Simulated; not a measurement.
# N2Au2Ca6, LDA: a self-consistent calculation at fixed positions

Program: an electronic-structure code (development build), plane waves with its own PAW datasets. The cell is a slab in vacuum. It was generated, and needn't be a real material.

## Input

Lengths are in Å, energies in eV and positions fractional. Keys for the starting density, mixing and convergence are left out.

```yaml
crystal:
  lattice:
    - [5.057413, 0.0, 0.0]
    - [-0.01926, -4.858665, 0.0]
    - [0.0, 0.0, 24.22913955]
  atoms:
    - { symbol: "N", position: [0.531696, 0.465927, 0.4480819] }
    - { symbol: "N", position: [0.574536, 0.511954, 0.63953317] }
    - { symbol: Au, position: [0.023146, 0.976504, 0.35081725] }
    - { symbol: Au, position: [0.061033, 0.958809, 0.54419562] }
    - { symbol: Ca, position: [0.555403, 0.013323, 0.44571783] }
    - { symbol: Ca, position: [0.6086, 0.958474, 0.64480271] }
    - { symbol: Ca, position: [0.037868, 0.509222, 0.44477723] }
    - { symbol: Ca, position: [0.064622, 0.506719, 0.64918276] }
    - { symbol: Ca, position: [0.507384, 0.508421, 0.36158888] }
    - { symbol: Ca, position: [0.55074, 0.484473, 0.55043908] }
kpoints:
  mp_grid: { grid: [4, 4, 1], shift: [0.5, 0.5, 0.0] }
magnetization:
  spin_polarized: false
scf:
  occupations: { method: fermi_dirac }
  lower_state_search: "off"
hamiltonian:
  pseudopotentials: { kind: paw }
  xc: lda
efield:
  axis: 3
  dipole_correction: true
basis:
  ecutwfc: 420
```

## Result

- Free energy: -37118.0645 eV per cell, -3711.8065 eV per atom (its zero depends on the PAW datasets)
- Energy extrapolated to zero smearing: -37117.9769 eV per cell
- Valence electrons: 108
- k-points at the start of the run: 8
- Spin: not polarised

Electrons near each atom are the smooth valence density's integral over a sphere (radii in Å: N 1.02, Au 1.40, Ca 1.40). The spheres may overlap, only waves up to 11 Å⁻¹ are summed, and the values aren't ionic charges.

| Atom | Electrons |
|---|---|
| N 1 | 4.78 |
| N 2 | 4.70 |
| Au 3 | 17.71 |
| Au 4 | 17.72 |
| Ca 5 | 8.60 |
| Ca 6 | 8.59 |
| Ca 7 | 8.48 |
| Ca 8 | 8.43 |
| Ca 9 | 8.65 |
| Ca 10 | 8.64 |

Long-wave Fourier components of the smooth valence density, as the integral over the cell of the density times exp(-iG·r), in electrons:

| h k l | d, Å | Re | Im |
|---|---|---|---|
| 0 0 1 | 24.229 | -83.5 | -3.17 |
| 0 0 2 | 12.115 | 28.8 | 3.49 |
| 0 0 3 | 8.076 | 16.4 | -0.34 |
| 0 0 4 | 6.057 | -26.0 | -4.09 |
| 1 0 0 | 5.057 | 8.08 | 0.21 |
| 1 0 1 | 4.951 | -8.45 | -5.67 |
| 1 0 -1 | 4.951 | -2.12 | 6.42 |
| 0 1 0 | 4.859 | 6.27 | 7.49 |
| 0 0 5 | 4.846 | 6.08 | 6.80 |
| 0 1 1 | 4.764 | -5.69 | -12.6 |
| 0 1 -1 | 4.764 | -3.39 | 2.07 |
| 1 0 2 | 4.667 | 2.75 | 2.79 |
| 1 0 -2 | 4.667 | -3.05 | -6.30 |
| 0 1 2 | 4.510 | 3.46 | 6.06 |

This state isn't known to be the ground state.
